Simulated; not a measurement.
# Ru2O4, PBE: a self-consistent calculation at fixed positions

Program: an electronic-structure code (development build), plane waves with its own PAW datasets. The cell is a known structure type with other elements put in, then strained and with its atoms displaced. It was generated, and needn't be a real material.

## Input

Lengths are in Å, energies in eV and positions fractional. Keys for the starting density, mixing and convergence are left out.

```yaml
crystal:
  lattice:
    - [4.246742, -0.063356, 0.069838]
    - [-0.072947, 4.717467, 0.037797]
    - [0.039183, 0.018419, 2.417586]
  atoms:
    - { symbol: Ru, position: [0.996707, 0.969203, 0.077225] }
    - { symbol: Ru, position: [0.51763, 0.531477, 0.511506] }
    - { symbol: O, position: [0.125933, 0.357987, 0.07265] }
    - { symbol: O, position: [0.82122, 0.594354, 0.985954] }
    - { symbol: O, position: [0.70913, 0.145422, 0.482948] }
    - { symbol: O, position: [0.359554, 0.894702, 0.442371] }
kpoints:
  mp_grid: { grid: [4, 4, 7], shift: [0.5, 0.0, 0.5] }
magnetization:
  spin_polarized: false
scf:
  occupations: { method: cold, width: 0.2146 }
  lower_state_search: "off"
hamiltonian:
  pseudopotentials: { kind: paw }
  xc: pbe
basis:
  ecutwfc: 420
```

## Result

- Free energy: -14015.3510 eV per cell, -2335.8918 eV per atom (its zero depends on the PAW datasets)
- Energy extrapolated to zero smearing: -14015.3485 eV per cell
- Valence electrons: 56
- k-points at the start of the run: 56
- Spin: not polarised

Electrons near each atom are the smooth valence density's integral over a sphere (radii in Å: Ru 1.40, O 0.95). The spheres may overlap, only waves up to 11 Å⁻¹ are summed, and the values aren't ionic charges.

| Atom | Electrons |
|---|---|
| Ru 1 | 16.81 |
| Ru 2 | 16.81 |
| O 3 | 5.72 |
| O 4 | 6.03 |
| O 5 | 5.85 |
| O 6 | 5.85 |

Long-wave Fourier components of the smooth valence density, as the integral over the cell of the density times exp(-iG·r), in electrons:

| h k l | d, Å | Re | Im |
|---|---|---|---|
| 0 1 0 | 4.715 | -0.26 | 2.79 |
| 1 0 0 | 4.244 | 1.29 | 3.50 |
| 1 -1 0 | 3.204 | 12.6 | 0.01 |
| 1 1 0 | 3.107 | 13.3 | -4.54 |
| 0 0 1 | 2.416 | -1.07 | -5.99 |
| 0 2 0 | 2.358 | 14.2 | 0.14 |
| 0 1 1 | 2.165 | 2.70 | -3.84 |
| 0 1 -1 | 2.136 | 3.26 | 3.89 |
| 1 0 1 | 2.130 | 16.3 | -4.02 |
| 2 0 0 | 2.122 | 7.21 | -0.33 |
| 1 -2 0 | 2.088 | -10.7 | -3.61 |
| 1 0 -1 | 2.071 | 19.1 | 2.82 |
| 1 2 0 | 2.035 | 9.87 | 5.20 |
| 2 -1 0 | 1.958 | 6.02 | 0.00 |

This state isn't known to be the ground state.
